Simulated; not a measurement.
# K2O2Ni, LDA: a self-consistent calculation at fixed positions

Program: an electronic-structure code (development build), plane waves with its own PAW datasets. The cell is a known structure type with other elements put in, at an estimated volume. It was generated, and needn't be a real material.

## Input

Lengths are in Å, energies in eV and positions fractional. Keys for the starting density, mixing and convergence are left out.

```yaml
crystal:
  lattice:
    - [0.0, 4.00097111, 0.0]
    - [4.00097111, 0.0, 0.0]
    - [2.00048555, 2.00048555, -6.31262187]
  atoms:
    - { symbol: K, position: [0.3451, 0.3451, 0.3098] }
    - { symbol: K, position: [0.6549, 0.6549, 0.6902] }
    - { symbol: O, position: [0.1273, 0.1273, 0.7454] }
    - { symbol: O, position: [0.8727, 0.8727, 0.2546] }
    - { symbol: Ni, position: [0.0, 0.0, 0.0] }
kpoints:
  mp_grid: { grid: [5, 5, 3], shift: [0.0, 0.0, 0.5] }
magnetization:
  spin_polarized: false
scf:
  occupations: { method: fermi_dirac }
  lower_state_search: "off"
hamiltonian:
  pseudopotentials: { kind: paw }
  xc: lda
basis:
  ecutwfc: 420
```

## Result

- Free energy: -9876.4040 eV per cell, -1975.2808 eV per atom (its zero depends on the PAW datasets)
- Energy extrapolated to zero smearing: -9876.2817 eV per cell
- Valence electrons: 48
- k-points at the start of the run: 24
- Spin: not polarised

Electrons near each atom are the smooth valence density's integral over a sphere (radii in Å: K 1.40, O 0.95, Ni 1.38). The spheres may overlap, only waves up to 11 Å⁻¹ are summed, and the values aren't ionic charges.

| Atom | Electrons |
|---|---|
| K 1 | 7.85 |
| K 2 | 7.85 |
| O 3 | 5.69 |
| O 4 | 5.69 |
| Ni 5 | 19.33 |

Long-wave Fourier components of the smooth valence density, as its integral over the cell times exp(-iG·r), in electrons:

| h k l | d, Å | Re | Im |
|---|---|---|---|
| 0 0 1 | 6.313 | 10.8 | 0.00 |
| 0 1 0 | 3.814 | 15.1 | 0.00 |
| 0 1 1 | 3.814 | 15.1 | 0.00 |
| 1 0 0 | 3.814 | 15.1 | 0.00 |
| 1 0 1 | 3.814 | 15.1 | 0.00 |
| 0 0 2 | 3.156 | -3.13 | 0.00 |
| 0 1 2 | 2.900 | 16.3 | 0.00 |
| 0 1 -1 | 2.900 | 16.3 | 0.00 |
| 1 0 2 | 2.900 | 16.3 | 0.00 |
| 1 0 -1 | 2.900 | 16.3 | 0.00 |
| 1 1 1 | 2.829 | 31.2 | 0.00 |
| 1 -1 0 | 2.829 | 31.2 | 0.00 |
| 1 1 0 | 2.582 | 8.90 | 0.00 |
| 1 1 2 | 2.582 | 8.90 | 0.00 |

This state isn't known to be the ground state.
